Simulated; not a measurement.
# Au4Sr2Sb8, PBE: a self-consistent calculation at fixed positions

Program: an electronic-structure code (development build), plane waves with its own PAW datasets. The cell is a slab in vacuum. It was generated, and needn't be a real material.

## Input

Lengths are in Å, energies in eV and positions fractional. Keys for the starting density, mixing and convergence are left out.

```yaml
crystal:
  lattice:
    - [5.856765, 0.0, 0.0]
    - [-1.882807, 11.992022, 0.0]
    - [0.0, 0.0, 14.943523]
  atoms:
    - { symbol: Au, position: [0.544249, 0.655949, 0.274431] }
    - { symbol: Au, position: [0.995864, 0.929804, 0.024469] }
    - { symbol: Au, position: [0.963739, 0.502869, 0.30128] }
    - { symbol: Au, position: [0.176854, 0.12882, 0.186513] }
    - { symbol: Sr, position: [0.425196, 0.357929, 0.338455] }
    - { symbol: Sr, position: [0.088136, 0.827944, 0.247016] }
    - { symbol: Sb, position: [0.185501, 0.600544, 0.068797] }
    - { symbol: Sb, position: [0.575616, 0.635991, 0.098684] }
    - { symbol: Sb, position: [0.584928, 0.93482, 0.096955] }
    - { symbol: Sb, position: [0.671871, 0.009474, 0.333828] }
    - { symbol: Sb, position: [0.998557, 0.453458, 0.151794] }
    - { symbol: Sb, position: [0.609365, 0.430415, 0.104974] }
    - { symbol: Sb, position: [0.596133, 0.12746, 0.118545] }
    - { symbol: Sb, position: [0.834022, 0.170898, 0.247507] }
kpoints:
  mp_grid: { grid: [3, 2, 1], shift: [0.5, 0.5, 0.0] }
magnetization:
  spin_polarized: false
scf:
  occupations: { method: fermi_dirac }
  lower_state_search: "off"
hamiltonian:
  pseudopotentials: { kind: paw }
  xc: pbe
basis:
  ecutwfc: 420
```

## Result

- Free energy: -111549.2369 eV per cell, -7967.8026 eV per atom (its zero depends on the PAW datasets)
- Energy extrapolated to zero smearing: -111549.0795 eV per cell
- Valence electrons: 216
- k-points at the start of the run: 3
- Spin: not polarised

Electrons near each atom are the smooth valence density's integral over a sphere (radii in Å: Au 1.40, Sr 1.40, Sb 1.40). The spheres may overlap, only waves up to 11 Å⁻¹ are summed, and the values aren't ionic charges.

| Atom | Electrons |
|---|---|
| Au 1 | 17.75 |
| Au 2 | 17.69 |
| Au 3 | 17.92 |
| Au 4 | 18.01 |
| Sr 5 | 7.90 |
| Sr 6 | 7.88 |
| Sb 7 | 13.68 |
| Sb 8 | 13.51 |
| Sb 9 | 13.28 |
| Sb 10 | 13.20 |
| Sb 11 | 13.83 |
| Sb 12 | 13.45 |
| Sb 13 | 13.59 |
| Sb 14 | 13.74 |

Long-wave Fourier components of the smooth valence density, as its integral over the cell times exp(-iG·r), in electrons:

| h k l | d, Å | Re | Im |
|---|---|---|---|
| 0 0 1 | 14.944 | 73.0 | -155 |
| 0 1 0 | 11.992 | -4.08 | 2.24 |
| 0 1 1 | 9.353 | -1.57 | 20.0 |
| 0 1 -1 | 9.353 | 14.0 | 0.62 |
| 0 0 2 | 7.472 | -40.8 | -58.6 |
| 0 1 2 | 6.342 | 8.22 | 18.3 |
| 0 1 -2 | 6.342 | 14.6 | 19.0 |
| 0 2 0 | 5.996 | 49.6 | -29.8 |
| 1 0 0 | 5.786 | -0.55 | 24.8 |
| 0 2 1 | 5.565 | -11.1 | -32.8 |
| 0 2 -1 | 5.565 | 53.0 | 22.2 |
| 1 -1 0 | 5.559 | -5.06 | 17.1 |
| 1 0 1 | 5.396 | 21.5 | 2.63 |
| 1 0 -1 | 5.396 | -18.5 | -2.72 |

This state isn't known to be the ground state.
